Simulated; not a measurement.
# Pt2Sb2Mn2, r2SCAN: a self-consistent calculation at fixed positions

Program: an electronic-structure code (development build), plane waves with its own PAW datasets. The cell is strained, with displaced atoms. It was generated, and needn't be a real material.

## Input

Lengths are in Å, energies in eV and positions fractional. Keys for the starting density, mixing and convergence are left out.

```yaml
crystal:
  lattice:
    - [-3.085107, -0.052235, 3.270578]
    - [2.926308, -0.031829, 3.111779]
    - [0.020407, 6.269788, -0.084064]
  atoms:
    - { symbol: Pt, position: [0.032343, 0.459318, 0.246769] }
    - { symbol: Pt, position: [0.523667, 0.010219, 0.805797] }
    - { symbol: Sb, position: [0.982546, 0.959735, 0.999592] }
    - { symbol: Sb, position: [0.489044, 0.40707, 0.528928] }
    - { symbol: Mn, position: [0.883635, 0.992557, 0.482309] }
    - { symbol: Mn, position: [0.449775, 0.469959, 0.962644] }
kpoints:
  mp_grid: { grid: [4, 4, 3], shift: [0.0, 0.0, 0.0] }
magnetization:
  spin_polarized: false
scf:
  occupations: { method: fermi_dirac }
  lower_state_search: "off"
hamiltonian:
  pseudopotentials: { kind: paw }
  xc: r2scan
basis:
  ecutwfc: 500
```

## Result

- Free energy: -45875.0091 eV per cell, -7645.8349 eV per atom (its zero depends on the PAW datasets)
- Energy extrapolated to zero smearing: -45874.8110 eV per cell
- Valence electrons: 96
- k-points at the start of the run: 26
- Spin: not polarised

Electrons near each atom are the smooth valence density's integral over a sphere (radii in Å: Pt 1.40, Sb 1.40, Mn 1.40). The spheres may overlap, only waves up to 11 Å⁻¹ are summed, and the values aren't ionic charges.

| Atom | Electrons |
|---|---|
| Pt 1 | 17.12 |
| Pt 2 | 17.57 |
| Sb 3 | 13.35 |
| Sb 4 | 13.30 |
| Mn 5 | 14.35 |
| Mn 6 | 14.74 |

Long-wave Fourier components of the smooth valence density, as its integral over the cell times exp(-iG·r), in electrons:

| h k l | d, Å | Re | Im |
|---|---|---|---|
| 0 0 1 | 6.268 | 5.69 | 3.01 |
| 1 0 0 | 4.487 | -2.78 | 4.20 |
| 0 1 0 | 4.264 | 2.07 | -9.56 |
| 1 0 -1 | 3.688 | -0.49 | 20.9 |
| 1 0 1 | 3.610 | -5.58 | -38.1 |
| 0 1 -1 | 3.548 | 0.59 | -13.2 |
| 0 1 1 | 3.503 | -1.16 | 23.1 |
| 1 1 0 | 3.187 | 10.5 | 23.6 |
| 0 0 2 | 3.134 | 17.7 | 10.9 |
| 1 -1 0 | 3.003 | 14.1 | 8.12 |
| 1 1 -1 | 2.872 | 2.97 | -6.99 |
| 1 1 1 | 2.811 | -4.84 | -0.21 |
| 1 -1 -1 | 2.714 | -5.17 | -4.20 |
| 1 -1 1 | 2.702 | 4.18 | 0.51 |

This state isn't known to be the ground state.
